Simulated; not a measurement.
# Ge2Pb2Au2, PBE: a self-consistent calculation at fixed positions

Program: an electronic-structure code (development build), plane waves with its own PAW datasets. The cell is a known structure type with other elements put in, at an estimated volume. It was generated, and needn't be a real material.

## Input

Lengths are in Å, energies in eV and positions fractional. Keys for the starting density, mixing and convergence are left out.

```yaml
crystal:
  lattice:
    - [4.585516, 0.0, 0.0]
    - [-2.292758, 3.971177, 0.0]
    - [0.0, 0.0, 7.451843]
  atoms:
    - { symbol: Ge, position: [0.3333, 0.6667, 0.2886] }
    - { symbol: Ge, position: [0.6666, 0.3333, 0.7886] }
    - { symbol: Pb, position: [0.0, 0.0, 0.9941] }
    - { symbol: Pb, position: [0.0, 0.0, 0.4941] }
    - { symbol: Au, position: [0.3333, 0.6667, 0.7] }
    - { symbol: Au, position: [0.6666, 0.3333, 0.2] }
kpoints:
  mp_grid: { grid: [5, 5, 3], shift: [0.0, 0.0, 0.0] }
magnetization:
  spin_polarized: false
scf:
  occupations: { method: fermi_dirac }
  lower_state_search: "off"
hamiltonian:
  pseudopotentials: { kind: paw }
  xc: pbe
basis:
  ecutwfc: 420
```

## Result

- Free energy: -58701.0953 eV per cell, -9783.5159 eV per atom (its zero depends on the PAW datasets)
- Energy extrapolated to zero smearing: -58701.0295 eV per cell
- Valence electrons: 94
- k-points at the start of the run: 24
- Spin: not polarised

Electrons near each atom are the smooth valence density's integral over a sphere (radii in Å: Ge 1.40, Pb 1.40, Au 1.40). The spheres may overlap, only waves up to 11 Å⁻¹ are summed, and the values aren't ionic charges.

| Atom | Electrons |
|---|---|
| Ge 1 | 12.71 |
| Ge 2 | 12.71 |
| Pb 3 | 11.97 |
| Pb 4 | 11.97 |
| Au 5 | 17.85 |
| Au 6 | 17.85 |

Long-wave Fourier components of the smooth valence density, as its integral over the cell times exp(-iG·r), in electrons:

| h k l | d, Å | Re | Im |
|---|---|---|---|
| 0 1 0 | 3.971 | -6.37 | 0.00 |
| 1 0 0 | 3.971 | -6.38 | -0.01 |
| 1 -1 0 | 3.971 | -6.38 | -0.01 |
| 0 0 2 | 3.726 | -23.2 | -4.76 |
| 0 1 1 | 3.505 | -4.23 | -11.4 |
| 0 1 -1 | 3.505 | 4.23 | -11.4 |
| 1 0 1 | 3.505 | 4.23 | 11.4 |
| 1 0 -1 | 3.505 | -4.23 | 11.4 |
| 1 -1 1 | 3.505 | -4.23 | -11.4 |
| 1 -1 -1 | 3.505 | 4.23 | -11.4 |
| 0 1 2 | 2.717 | 29.9 | 3.01 |
| 0 1 -2 | 2.717 | 29.9 | -3.01 |
| 1 0 2 | 2.717 | 29.9 | 3.01 |
| 1 0 -2 | 2.717 | 29.9 | -3.00 |

This state isn't known to be the ground state.
